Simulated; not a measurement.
# Se4Gd2BrAg, PBE: a self-consistent calculation at fixed positions

Program: an electronic-structure code (development build), plane waves with its own PAW datasets. The cell is a crystal's, with a point defect. It was generated, and needn't be a real material.

## Input

Lengths are in Å, energies in eV and positions fractional. Keys for the starting density, mixing and convergence are left out.

```yaml
crystal:
  lattice:
    - [-0.047314, 7.803734, 0.066795]
    - [8.04702, -0.047314, -0.079968]
    - [4.062, 3.826299, -6.265282]
  atoms:
    - { symbol: Se, position: [0.785379, 0.751351, 0.470556] }
    - { symbol: Se, position: [0.51275, 0.015999, 0.960381] }
    - { symbol: Gd, position: [5.3e-05, 0.999229, 0.993475] }
    - { symbol: Gd, position: [0.746883, 0.23843, 0.518029] }
    - { symbol: Br, position: [0.519664, 0.538362, 0.945057] }
    - { symbol: Ag, position: [0.287698, 0.787491, 0.414532] }
    - { symbol: Se, position: [0.223723, 0.227694, 0.541726] }
    - { symbol: Se, position: [0.965662, 0.490348, 0.039282] }
kpoints:
  mp_grid: { grid: [3, 3, 3], shift: [0.5, 0.5, 0.5] }
magnetization:
  spin_polarized: false
scf:
  occupations: { method: fermi_dirac }
  lower_state_search: "off"
hamiltonian:
  pseudopotentials: { kind: paw }
  xc: pbe
basis:
  ecutwfc: 420
```

## Result

- Free energy: -50901.8103 eV per cell, -6362.7263 eV per atom (its zero depends on the PAW datasets)
- Energy extrapolated to zero smearing: -50900.8596 eV per cell
- Valence electrons: 126
- k-points at the start of the run: 14
- Spin: not polarised

Electrons near each atom are the smooth valence density's integral over a sphere (radii in Å: Se 1.40, Gd 1.40, Br 1.40, Ag 1.40). The spheres may overlap, only waves up to 11 Å⁻¹ are summed, and the values aren't ionic charges.

| Atom | Electrons |
|---|---|
| Se 1 | 14.72 |
| Se 2 | 14.84 |
| Gd 3 | 15.66 |
| Gd 4 | 15.65 |
| Br 5 | 5.81 |
| Ag 6 | 17.69 |
| Se 7 | 14.80 |
| Se 8 | 14.72 |

Long-wave Fourier components of the smooth valence density, as its integral over the cell times exp(-iG·r), in electrons:

| h k l | d, Å | Re | Im |
|---|---|---|---|
| 0 1 1 | 6.829 | 19.8 | 4.22 |
| 0 1 0 | 6.708 | 17.0 | 0.55 |
| 1 0 0 | 6.671 | 10.6 | 3.52 |
| 1 0 1 | 6.572 | 4.13 | -2.50 |
| 0 0 1 | 6.257 | -9.15 | -3.27 |
| 1 -1 0 | 5.634 | -11.3 | -3.81 |
| 1 1 1 | 5.569 | -11.1 | -1.59 |
| 1 -1 -1 | 4.242 | -5.63 | -9.46 |
| 1 1 2 | 4.163 | -7.98 | 9.16 |
| 1 1 0 | 4.156 | -6.65 | -9.36 |
| 1 -1 1 | 4.134 | -8.22 | 9.15 |
| 0 2 1 | 4.023 | 95.3 | 2.83 |
| 2 0 1 | 3.901 | 93.5 | 1.99 |
| 0 1 2 | 3.733 | -13.1 | 7.11 |

This state isn't known to be the ground state.
